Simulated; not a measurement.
# LuGe2Ru2, RPBE: a self-consistent calculation at fixed positions

Program: an electronic-structure code (development build), plane waves with its own PAW datasets. The cell is a known structure type with other elements put in, then strained and with its atoms displaced. It was generated, and needn't be a real material.

## Input

Lengths are in Å, energies in eV and positions fractional. Keys for the starting density, mixing and convergence are left out.

```yaml
crystal:
  lattice:
    - [0.001252, 4.175564, -0.003268]
    - [4.214605, 0.001252, -0.039441]
    - [2.152831, 2.092129, -4.891958]
  atoms:
    - { symbol: Lu, position: [0.92169, 0.090999, 0.983892] }
    - { symbol: Ge, position: [0.368899, 0.381125, 0.2605] }
    - { symbol: Ge, position: [0.661483, 0.637837, 0.745268] }
    - { symbol: Ru, position: [0.826778, 0.242115, 0.514248] }
    - { symbol: Ru, position: [0.261703, 0.684816, 0.504167] }
kpoints:
  mp_grid: { grid: [5, 5, 4], shift: [0.5, 0.0, 0.0] }
magnetization:
  spin_polarized: false
scf:
  occupations: { method: fermi_dirac }
  lower_state_search: "off"
hamiltonian:
  pseudopotentials: { kind: paw }
  xc: rpbe
basis:
  ecutwfc: 420
```

## Result

- Free energy: -35118.1871 eV per cell, -7023.6374 eV per atom (its zero depends on the PAW datasets)
- Energy extrapolated to zero smearing: -35118.1397 eV per cell
- Valence electrons: 85
- k-points at the start of the run: 51
- Spin: not polarised

Electrons near each atom are the smooth valence density's integral over a sphere (radii in Å: Lu 1.40, Ge 1.40, Ru 1.40). The spheres may overlap, only waves up to 11 Å⁻¹ are summed, and the values aren't ionic charges.

| Atom | Electrons |
|---|---|
| Lu 1 | 22.99 |
| Ge 2 | 13.98 |
| Ge 3 | 13.71 |
| Ru 4 | 15.68 |
| Ru 5 | 15.61 |

Long-wave Fourier components of the smooth valence density, as its integral over the cell times exp(-iG·r), in electrons:

| h k l | d, Å | Re | Im |
|---|---|---|---|
| 0 0 1 | 4.870 | -6.32 | 3.70 |
| 0 1 1 | 3.894 | 7.21 | -6.88 |
| 0 1 0 | 3.842 | -2.90 | -10.6 |
| 1 0 1 | 3.840 | -5.77 | 14.7 |
| 1 0 0 | 3.836 | 8.48 | 9.19 |
| 1 1 1 | 2.967 | 18.5 | -1.07 |
| 1 -1 0 | 2.965 | 10.6 | 23.7 |
| 0 1 2 | 2.595 | 23.9 | -7.42 |
| 1 0 2 | 2.565 | 27.7 | 6.67 |
| 1 0 -1 | 2.561 | 25.9 | 5.42 |
| 1 1 2 | 2.550 | 30.9 | -0.70 |
| 0 1 -1 | 2.549 | 27.5 | -9.46 |
| 1 -1 -1 | 2.546 | 20.7 | 5.58 |
| 1 -1 1 | 2.519 | 20.7 | 5.27 |

This state isn't known to be the ground state.
